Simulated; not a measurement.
# K2Zn2P2, r2SCAN: a self-consistent calculation at fixed positions

Program: an electronic-structure code (development build), plane waves with its own PAW datasets. The cell is a known structure type with other elements put in, at an estimated volume. It was generated, and needn't be a real material.

## Input

Lengths are in Å, energies in eV and positions fractional. Keys for the starting density, mixing and convergence are left out.

```yaml
crystal:
  lattice:
    - [4.222789, 0.0, 0.0]
    - [-2.111395, 3.657045, 0.0]
    - [0.0, 0.0, 10.216554]
  atoms:
    - { symbol: K, position: [0.0, 0.0, 0.0] }
    - { symbol: K, position: [0.0, 0.0, 0.5] }
    - { symbol: Zn, position: [0.3333, 0.6667, 0.75] }
    - { symbol: Zn, position: [0.6666, 0.3333, 0.25] }
    - { symbol: P, position: [0.3333, 0.6667, 0.25] }
    - { symbol: P, position: [0.6666, 0.3333, 0.75] }
kpoints:
  mp_grid: { grid: [5, 5, 2], shift: [0.0, 0.0, 0.5] }
magnetization:
  spin_polarized: false
scf:
  occupations: { method: fermi_dirac }
  lower_state_search: "off"
hamiltonian:
  pseudopotentials: { kind: paw }
  xc: r2scan
basis:
  ecutwfc: 500
```

## Result

- Free energy: -11257.9315 eV per cell, -1876.3219 eV per atom (its zero depends on the PAW datasets)
- Energy extrapolated to zero smearing: -11257.9313 eV per cell
- Valence electrons: 52
- k-points at the start of the run: 9
- Spin: not polarised

Electrons near each atom are the smooth valence density's integral over a sphere (radii in Å: K 1.40, Zn 1.40, P 1.39). The spheres may overlap, only waves up to 11 Å⁻¹ are summed, and the values aren't ionic charges.

| Atom | Electrons |
|---|---|
| K 1 | 7.80 |
| K 2 | 7.80 |
| Zn 3 | 11.26 |
| Zn 4 | 11.26 |
| P 5 | 4.46 |
| P 6 | 4.46 |

Long-wave Fourier components of the smooth valence density, as its integral over the cell times exp(-iG·r), in electrons:

| h k l | d, Å | Re | Im |
|---|---|---|---|
| 0 0 2 | 5.108 | -14.2 | 0.00 |
| 0 1 0 | 3.657 | -0.10 | 0.00 |
| 1 0 0 | 3.657 | -0.10 | 0.00 |
| 1 -1 0 | 3.657 | -0.10 | 0.00 |
| 0 1 1 | 3.443 | -11.4 | 0.00 |
| 0 1 -1 | 3.443 | 11.4 | 0.00 |
| 1 0 1 | 3.443 | 11.4 | 0.00 |
| 1 0 -1 | 3.443 | -11.4 | 0.00 |
| 1 -1 1 | 3.443 | -11.4 | 0.00 |
| 1 -1 -1 | 3.443 | 11.4 | 0.00 |
| 0 1 2 | 2.974 | 20.2 | 0.00 |
| 0 1 -2 | 2.974 | 20.2 | 0.00 |
| 1 0 2 | 2.974 | 20.2 | 0.00 |
| 1 0 -2 | 2.974 | 20.2 | 0.00 |

This state isn't known to be the ground state.
